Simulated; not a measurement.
# Zn2Os4O8, a composed functional: a self-consistent calculation at fixed positions

Program: an electronic-structure code (development build), plane waves with its own PAW datasets. The cell is a known structure type with other elements put in, at an estimated volume. It was generated, and needn't be a real material.

## Input

Lengths are in Å, energies in eV and positions fractional. Keys for the starting density, mixing and convergence are left out.

```yaml
crystal:
  lattice:
    - [0.0, 4.22028914, 4.22028914]
    - [4.22028914, 0.0, 4.22028914]
    - [4.22028914, 4.22028914, 0.0]
  atoms:
    - { symbol: Zn, position: [0.125, 0.125, 0.125] }
    - { symbol: Zn, position: [0.875, 0.875, 0.875] }
    - { symbol: Os, position: [0.5, 0.5, 0.5] }
    - { symbol: Os, position: [0.0, 0.5, 0.5] }
    - { symbol: Os, position: [0.5, 0.5, 0.0] }
    - { symbol: Os, position: [0.5, 0.0, 0.5] }
    - { symbol: O, position: [0.2675, 0.2675, 0.2675] }
    - { symbol: O, position: [0.3025, 0.7325, 0.7325] }
    - { symbol: O, position: [0.2675, 0.2675, 0.6975] }
    - { symbol: O, position: [0.7325, 0.3025, 0.7325] }
    - { symbol: O, position: [0.6975, 0.2675, 0.2675] }
    - { symbol: O, position: [0.7325, 0.7325, 0.7325] }
    - { symbol: O, position: [0.2675, 0.6975, 0.2675] }
    - { symbol: O, position: [0.7325, 0.7325, 0.3025] }
kpoints:
  mp_grid: { grid: [4, 4, 4], shift: [0.0, 0.0, 0.0] }
magnetization:
  spin_polarized: false
scf:
  occupations: { method: fermi_dirac }
  lower_state_search: "off"
hamiltonian:
  pseudopotentials: { kind: paw }
  xc: { exchange: r2scan, correlation: pbe }
basis:
  ecutwfc: 500
```

## Result

- Free energy: -56768.5874 eV per cell, -4054.8991 eV per atom (its zero depends on the PAW datasets)
- Energy extrapolated to zero smearing: -56768.3129 eV per cell
- Valence electrons: 136
- k-points at the start of the run: 8
- Spin: not polarised

Electrons near each atom are the smooth valence density's integral over a sphere (radii in Å: Zn 1.40, Os 1.40, O 0.95). The spheres may overlap, only waves up to 11 Å⁻¹ are summed, and the values aren't ionic charges.

| Atom | Electrons |
|---|---|
| Zn 1 | 11.31 |
| Zn 2 | 11.31 |
| Os 3 | 15.81 |
| Os 4 | 15.81 |
| Os 5 | 15.81 |
| Os 6 | 15.81 |
| O 7 | 5.93 |
| O 8 | 5.93 |
| O 9 | 5.93 |
| O 10 | 5.93 |
| O 11 | 5.93 |
| O 12 | 5.93 |
| O 13 | 5.93 |
| O 14 | 5.93 |

Long-wave Fourier components of the smooth valence density, as its integral over the cell times exp(-iG·r), in electrons:

| h k l | d, Å | Re | Im |
|---|---|---|---|
| 0 0 1 | 4.873 | -17.9 | 0.00 |
| 0 1 0 | 4.873 | -17.9 | 0.00 |
| 1 0 0 | 4.873 | -17.9 | 0.00 |
| 1 1 1 | 4.873 | 17.9 | 0.00 |
| 0 1 -1 | 2.984 | 18.3 | 0.00 |
| 1 0 -1 | 2.984 | 18.3 | 0.00 |
| 1 1 2 | 2.984 | -18.3 | 0.00 |
| 1 -1 0 | 2.984 | 18.3 | 0.00 |
| 1 2 1 | 2.984 | -18.3 | 0.00 |
| 2 1 1 | 2.984 | -18.3 | 0.00 |
| 0 1 2 | 2.545 | -24.2 | 0.00 |
| 0 2 1 | 2.545 | -24.2 | 0.00 |
| 1 0 2 | 2.545 | -24.2 | 0.00 |
| 1 1 -1 | 2.545 | 24.2 | 0.00 |

This state isn't known to be the ground state.
